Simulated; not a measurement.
# BaAlGeH, r2SCAN: a self-consistent calculation at fixed positions

Program: an electronic-structure code (development build), plane waves with its own PAW datasets. The cell is a known structure type with other elements put in, at an estimated volume, with no exact symmetry. It was generated, and needn't be a real material.

## Input

Lengths are in Å, energies in eV and positions fractional. Keys for the starting density, mixing and convergence are left out.

```yaml
crystal:
  lattice:
    - [2.08495423, 3.84132441, -0.03143415]
    - [-2.16050335, 3.88494324, 0.12056724]
    - [-0.18248089, 0.06177996, 5.33171345]
  atoms:
    - { symbol: Ba, position: [0.999223, 0.053896, 0.998943] }
    - { symbol: Al, position: [0.65277, 0.690396, 0.526126] }
    - { symbol: Ge, position: [0.345661, 0.325954, 0.449294] }
    - { symbol: H, position: [0.703188, 0.653922, 0.87591] }
kpoints:
  mp_grid: { grid: [5, 5, 4], shift: [0.0, 0.0, 0.0] }
magnetization:
  spin_polarized: false
scf:
  occupations: { method: fermi_dirac }
  lower_state_search: "off"
hamiltonian:
  pseudopotentials: { kind: paw }
  xc: r2scan
basis:
  ecutwfc: 500
```

## Result

- Free energy: -10825.8947 eV per cell, -2706.4737 eV per atom (its zero depends on the PAW datasets)
- Energy extrapolated to zero smearing: -10825.8935 eV per cell
- Valence electrons: 28
- k-points at the start of the run: 51
- Spin: not polarised

Electrons near each atom are the smooth valence density's integral over a sphere (radii in Å: Ba 1.40, Al 1.40, Ge 1.40, H 0.66). The spheres may overlap, only waves up to 11 Å⁻¹ are summed, and the values aren't ionic charges.

| Atom | Electrons |
|---|---|
| Ba 1 | 7.39 |
| Al 2 | 2.11 |
| Ge 3 | 13.10 |
| H 4 | 0.69 |

Long-wave Fourier components of the smooth valence density, as its integral over the cell times exp(-iG·r), in electrons:

| h k l | d, Å | Re | Im |
|---|---|---|---|
| 0 0 1 | 5.321 | -6.03 | -2.87 |
| 1 1 0 | 3.862 | -1.71 | 6.63 |
| 0 1 0 | 3.745 | -1.40 | -9.73 |
| 1 0 0 | 3.686 | -2.25 | -7.37 |
| 0 1 1 | 3.172 | 4.48 | 8.30 |
| 1 1 1 | 3.159 | 11.4 | -8.47 |
| 1 0 -1 | 3.103 | 12.3 | 6.32 |
| 1 1 -1 | 3.093 | 4.54 | -10.6 |
| 0 1 -1 | 2.963 | 10.4 | 6.01 |
| 1 0 1 | 2.961 | 5.51 | 9.24 |
| 0 0 2 | 2.660 | 10.0 | 6.01 |
| 0 1 2 | 2.247 | 2.34 | -8.66 |
| 1 2 0 | 2.219 | 9.52 | -0.85 |
| 1 1 2 | 2.214 | -5.11 | 2.47 |

This state isn't known to be the ground state.
